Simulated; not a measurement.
# Fe4Cl7Br, PBE: a self-consistent calculation at fixed positions

Program: an electronic-structure code (development build), plane waves with its own PAW datasets. The cell is a crystal's, with a point defect. It was generated, and needn't be a real material.

## Input

Lengths are in Å, energies in eV and positions fractional. Keys for the starting density, mixing and convergence are left out.

```yaml
crystal:
  lattice:
    - [7.236199, -0.275768, -0.024615]
    - [-3.856922, 6.445842, -0.09074]
    - [-1.868955, 1.0231, 6.097439]
  atoms:
    - { symbol: Fe, position: [0.008202, 0.003752, 0.007407] }
    - { symbol: Fe, position: [0.003588, 0.500145, 0.006201] }
    - { symbol: Fe, position: [0.505307, 0.000172, 0.998346] }
    - { symbol: Fe, position: [0.503571, 0.504729, 0.998661] }
    - { symbol: Cl, position: [0.127278, 0.379273, 0.751385] }
    - { symbol: Cl, position: [0.12672, 0.8806, 0.750774] }
    - { symbol: Cl, position: [0.624155, 0.377238, 0.745815] }
    - { symbol: Cl, position: [0.627122, 0.882537, 0.748795] }
    - { symbol: Cl, position: [0.373103, 0.122313, 0.248975] }
    - { symbol: Cl, position: [0.371988, 0.621814, 0.254287] }
    - { symbol: Br, position: [0.88004, 0.1297, 0.24505] }
    - { symbol: Cl, position: [0.875184, 0.630811, 0.250366] }
kpoints:
  mp_grid: { grid: [3, 3, 3], shift: [0.5, 0.0, 0.5] }
magnetization:
  spin_polarized: false
scf:
  occupations: { method: fermi_dirac }
  lower_state_search: "off"
hamiltonian:
  pseudopotentials: { kind: paw }
  xc: pbe
basis:
  ecutwfc: 420
```

## Result

- Free energy: -28262.3059 eV per cell, -2355.1922 eV per atom (its zero depends on the PAW datasets)
- Energy extrapolated to zero smearing: -28262.0141 eV per cell
- Valence electrons: 120
- k-points at the start of the run: 14
- Spin: not polarised

Electrons near each atom are the smooth valence density's integral over a sphere (radii in Å: Fe 1.40, Cl 1.28, Br 1.40). The spheres may overlap, only waves up to 11 Å⁻¹ are summed, and the values aren't ionic charges.

| Atom | Electrons |
|---|---|
| Fe 1 | 15.12 |
| Fe 2 | 15.09 |
| Fe 3 | 15.10 |
| Fe 4 | 15.03 |
| Cl 5 | 6.12 |
| Cl 6 | 6.13 |
| Cl 7 | 6.11 |
| Cl 8 | 6.12 |
| Cl 9 | 6.13 |
| Cl 10 | 6.12 |
| Br 11 | 6.04 |
| Cl 12 | 6.12 |

Long-wave Fourier components of the smooth valence density, as its integral over the cell times exp(-iG·r), in electrons:

| h k l | d, Å | Re | Im |
|---|---|---|---|
| 0 1 0 | 6.235 | -0.02 | 0.14 |
| 1 -1 0 | 6.126 | 0.17 | 0.15 |
| 0 0 1 | 6.106 | 57.8 | -0.61 |
| 1 0 0 | 5.963 | -0.06 | -0.83 |
| 1 -1 -1 | 5.267 | 0.39 | 0.95 |
| 1 0 -1 | 4.726 | 0.88 | 1.18 |
| 0 1 1 | 4.698 | 0.80 | 0.23 |
| 0 1 -1 | 4.090 | -0.22 | -0.54 |
| 1 0 1 | 3.919 | -0.27 | -1.41 |
| 1 -1 1 | 3.756 | -0.57 | 0.28 |
| 1 -2 0 | 3.613 | -0.05 | -1.20 |
| 1 -2 -1 | 3.563 | 0.61 | 0.96 |
| 1 1 0 | 3.513 | -0.62 | -0.68 |
| 2 -1 -1 | 3.470 | -0.10 | -0.23 |

This state isn't known to be the ground state.
